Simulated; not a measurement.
# I2O4Sr2Bi2, BLYP: a self-consistent calculation at fixed positions

Program: an electronic-structure code (development build), plane waves with its own PAW datasets. The cell is strained, with displaced atoms. It was generated, and needn't be a real material.

## Input

Lengths are in Å, energies in eV and positions fractional. Keys for the starting density, mixing and convergence are left out.

```yaml
crystal:
  lattice:
    - [5.926654, -0.001194, 0.015182]
    - [2.964703, -6.817028, 0.070637]
    - [-0.01483, 0.053442, -5.768494]
  atoms:
    - { symbol: I, position: [0.741343, 0.518186, 0.749928] }
    - { symbol: I, position: [0.252841, 0.489595, 0.245103] }
    - { symbol: O, position: [0.236093, 0.003188, 0.987241] }
    - { symbol: O, position: [0.744455, 0.000192, 0.502555] }
    - { symbol: O, position: [0.743124, 0.017908, 0.002233] }
    - { symbol: O, position: [0.236983, 0.00519, 0.50811] }
    - { symbol: Sr, position: [0.399359, 0.203414, 0.74131] }
    - { symbol: Sr, position: [0.607929, 0.811777, 0.246072] }
    - { symbol: Bi, position: [0.072094, 0.846184, 0.744437] }
    - { symbol: Bi, position: [0.929264, 0.133591, 0.257132] }
kpoints:
  mp_grid: { grid: [4, 3, 3], shift: [0.5, 0.0, 0.5] }
magnetization:
  spin_polarized: false
scf:
  occupations: { method: cold, width: 0.038 }
  lower_state_search: "off"
hamiltonian:
  pseudopotentials: { kind: paw }
  xc: blyp
total_charge: -1
basis:
  ecutwfc: 420
```

## Result

- Free energy: -49300.2295 eV per cell, -4930.0230 eV per atom (its zero depends on the PAW datasets)
- Energy extrapolated to zero smearing: -49300.2292 eV per cell
- Valence electrons: 109
- k-points at the start of the run: 18
- Spin: not polarised

Electrons near each atom are the smooth valence density's integral over a sphere (radii in Å: I 1.40, O 0.95, Sr 1.40, Bi 1.40). The spheres may overlap, only waves up to 11 Å⁻¹ are summed, and the values aren't ionic charges.

| Atom | Electrons |
|---|---|
| I 1 | 15.21 |
| I 2 | 15.21 |
| O 3 | 5.66 |
| O 4 | 5.70 |
| O 5 | 5.68 |
| O 6 | 5.68 |
| Sr 7 | 8.14 |
| Sr 8 | 8.13 |
| Bi 9 | 12.77 |
| Bi 10 | 12.86 |

Long-wave Fourier components of the smooth valence density, as its integral over the cell times exp(-iG·r), in electrons:

| h k l | d, Å | Re | Im |
|---|---|---|---|
| 0 1 0 | 6.816 | 14.2 | 0.49 |
| 0 0 1 | 5.768 | -0.75 | 0.77 |
| 1 1 0 | 5.436 | 8.01 | 2.14 |
| 1 0 0 | 5.434 | 8.92 | 0.20 |
| 0 1 -1 | 4.444 | 5.71 | 0.88 |
| 0 1 1 | 4.363 | -7.66 | -0.91 |
| 1 1 -1 | 3.980 | -10.0 | 0.32 |
| 1 0 1 | 3.961 | -8.57 | -0.74 |
| 1 0 -1 | 3.950 | 7.38 | 0.49 |
| 1 1 1 | 3.932 | 10.0 | -0.07 |
| 1 2 0 | 3.607 | 10.7 | -0.04 |
| 1 -1 0 | 3.605 | 10.4 | -0.02 |
| 0 2 0 | 3.408 | 29.2 | -2.46 |
| 1 2 -1 | 3.083 | 45.9 | -0.49 |

This state isn't known to be the ground state.
